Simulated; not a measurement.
# Pr4Fe8, PBE: a self-consistent calculation at fixed positions

Program: an electronic-structure code (development build), plane waves with its own PAW datasets. The cell matches entry 1523021 of the Crystallography Open Database, at 1.036 times its volume per atom.

## Input

Lengths are in Å, energies in eV and positions fractional. Keys for the starting density, mixing and convergence are left out.

```yaml
crystal:
  lattice:
    - [3.90019245, 7.80038491, 3.90019245]
    - [3.90019245, 0.0, 3.90019245]
    - [-3.90019245, 0.0, 3.90019245]
  atoms:
    - { symbol: Pr, position: [0.0, 0.0, 0.0], spin: 2.0 }
    - { symbol: Pr, position: [0.5, 0.0, 0.5], spin: -2.0 }
    - { symbol: Pr, position: [0.25, 0.25, 0.0], spin: 2.0 }
    - { symbol: Pr, position: [0.75, 0.25, 0.5], spin: -2.0 }
    - { symbol: Fe, position: [0.125, 0.625, 0.5], spin: 4.0 }
    - { symbol: Fe, position: [0.625, 0.625, 0.0], spin: -4.0 }
    - { symbol: Fe, position: [0.375, 0.625, 0.75], spin: 4.0 }
    - { symbol: Fe, position: [0.875, 0.625, 0.25], spin: -4.0 }
    - { symbol: Fe, position: [0.375, 0.625, 0.25], spin: 4.0 }
    - { symbol: Fe, position: [0.875, 0.625, 0.75], spin: -4.0 }
    - { symbol: Fe, position: [0.125, 0.125, 0.5], spin: 4.0 }
    - { symbol: Fe, position: [0.625, 0.125, 0.0], spin: -4.0 }
kpoints:
  mp_grid: { grid: [3, 4, 3], shift: [0.5, 0.5, 0.0] }
magnetization:
  spin_polarized: true
scf:
  occupations: { method: fermi_dirac }
hamiltonian:
  pseudopotentials: { kind: paw }
  xc: pbe
basis:
  ecutwfc: 420
```

## Result

- Free energy: -63581.0898 eV per cell, -5298.4242 eV per atom (its zero depends on the PAW datasets)
- Energy extrapolated to zero smearing: -63580.5394 eV per cell
- Valence electrons: 180
- k-points at the start of the run: 18 (the crystal's symmetry wasn't imposed)
- Spin: collinear
- Total spin moment of the cell: about -7.5 μB

Electrons near each atom are the smooth valence density's integral over a sphere (radii in Å: Pr 1.40, Fe 1.40). The spheres may overlap, only waves up to 11 Å⁻¹ are summed, and the values aren't ionic charges. The spin moments are the program's own, from other spheres that don't overlap.

| Atom | Electrons | Spin moment, μB |
|---|---|---|
| Pr 1 | 10.50 | 2.50 |
| Pr 2 | 10.50 | 2.50 |
| Pr 3 | 10.50 | 2.50 |
| Pr 4 | 10.50 | 2.50 |
| Fe 5 | 15.34 | -2.54 |
| Fe 6 | 15.34 | -2.54 |
| Fe 7 | 15.34 | -2.51 |
| Fe 8 | 15.34 | -2.51 |
| Fe 9 | 15.34 | -2.51 |
| Fe 10 | 15.34 | -2.51 |
| Fe 11 | 15.34 | -2.54 |
| Fe 12 | 15.34 | -2.54 |

Long-wave Fourier components of the smooth valence density, as its integral over the cell times exp(-iG·r), in electrons:

| h k l | d, Å | Re | Im |
|---|---|---|---|
| 0 1 0 | 4.504 | -21.2 | 21.2 |
| 1 0 1 | 4.504 | -21.2 | 21.2 |
| 1 0 -1 | 4.504 | -21.2 | 21.2 |
| 2 1 0 | 4.504 | -21.2 | -21.2 |
| 1 -1 1 | 2.758 | 19.7 | -0.01 |
| 1 -1 -1 | 2.758 | 19.7 | -0.01 |
| 3 1 1 | 2.758 | 19.7 | 0.01 |
| 3 1 -1 | 2.758 | 19.7 | 0.01 |
| 0 0 2 | 2.758 | 19.7 | 0.00 |
| 2 2 0 | 2.758 | 19.7 | 0.02 |
| 2 -1 0 | 2.352 | 34.6 | -34.6 |
| 3 0 1 | 2.352 | 34.6 | 34.6 |
| 3 0 -1 | 2.352 | 34.6 | 34.6 |
| 4 1 0 | 2.352 | 34.6 | -34.6 |

This state isn't known to be the ground state. An open f shell has many self-consistent states, and a run often ends in a higher one.
